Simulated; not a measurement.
# Pb2Co2, r2SCAN: a self-consistent calculation at fixed positions

Program: an electronic-structure code (development build), plane waves with its own PAW datasets. The cell is a known structure type with other elements put in, at an estimated volume. It was generated, and needn't be a real material.

## Input

Lengths are in Å, energies in eV and positions fractional. Keys for the starting density, mixing and convergence are left out.

```yaml
crystal:
  lattice:
    - [2.230466, 3.863279, 0.0]
    - [-2.230466, 3.863279, 0.0]
    - [0.0, 0.0, 7.191499]
  atoms:
    - { symbol: Pb, position: [0.3333, 0.3334, 0.382] }
    - { symbol: Pb, position: [0.6666, 0.6667, 0.882] }
    - { symbol: Co, position: [0.3333, 0.3334, 0.0] }
    - { symbol: Co, position: [0.6666, 0.6667, 0.5] }
kpoints:
  mp_grid: { grid: [5, 5, 3], shift: [0.0, 0.0, 0.5] }
magnetization:
  spin_polarized: false
scf:
  occupations: { method: fermi_dirac }
  lower_state_search: "off"
hamiltonian:
  pseudopotentials: { kind: paw }
  xc: r2scan
basis:
  ecutwfc: 500
```

## Result

- Free energy: -34099.2838 eV per cell, -8524.8210 eV per atom (its zero depends on the PAW datasets)
- Energy extrapolated to zero smearing: -34099.1753 eV per cell
- Valence electrons: 62
- k-points at the start of the run: 18
- Spin: not polarised

Electrons near each atom are the smooth valence density's integral over a sphere (radii in Å: Pb 1.40, Co 1.39). The spheres may overlap, only waves up to 11 Å⁻¹ are summed, and the values aren't ionic charges.

| Atom | Electrons |
|---|---|
| Pb 1 | 12.03 |
| Pb 2 | 12.03 |
| Co 3 | 16.28 |
| Co 4 | 16.28 |

Long-wave Fourier components of the smooth valence density, as its integral over the cell times exp(-iG·r), in electrons:

| h k l | d, Å | Re | Im |
|---|---|---|---|
| 0 1 0 | 3.863 | -23.3 | 0.01 |
| 1 0 0 | 3.863 | -23.3 | -0.01 |
| 1 1 0 | 3.863 | -23.3 | 0.00 |
| 0 0 2 | 3.596 | 28.8 | 17.6 |
| 0 1 1 | 3.403 | -9.86 | -12.4 |
| 0 1 -1 | 3.403 | 9.85 | -12.4 |
| 1 0 1 | 3.403 | -9.85 | -12.4 |
| 1 0 -1 | 3.403 | 9.86 | -12.4 |
| 1 1 1 | 3.403 | 9.85 | 12.4 |
| 1 1 -1 | 3.403 | -9.85 | 12.4 |
| 0 1 2 | 2.632 | -12.3 | -6.41 |
| 0 1 -2 | 2.632 | -12.3 | 6.41 |
| 1 0 2 | 2.632 | -12.3 | -6.41 |
| 1 0 -2 | 2.632 | -12.3 | 6.41 |

This state isn't known to be the ground state.
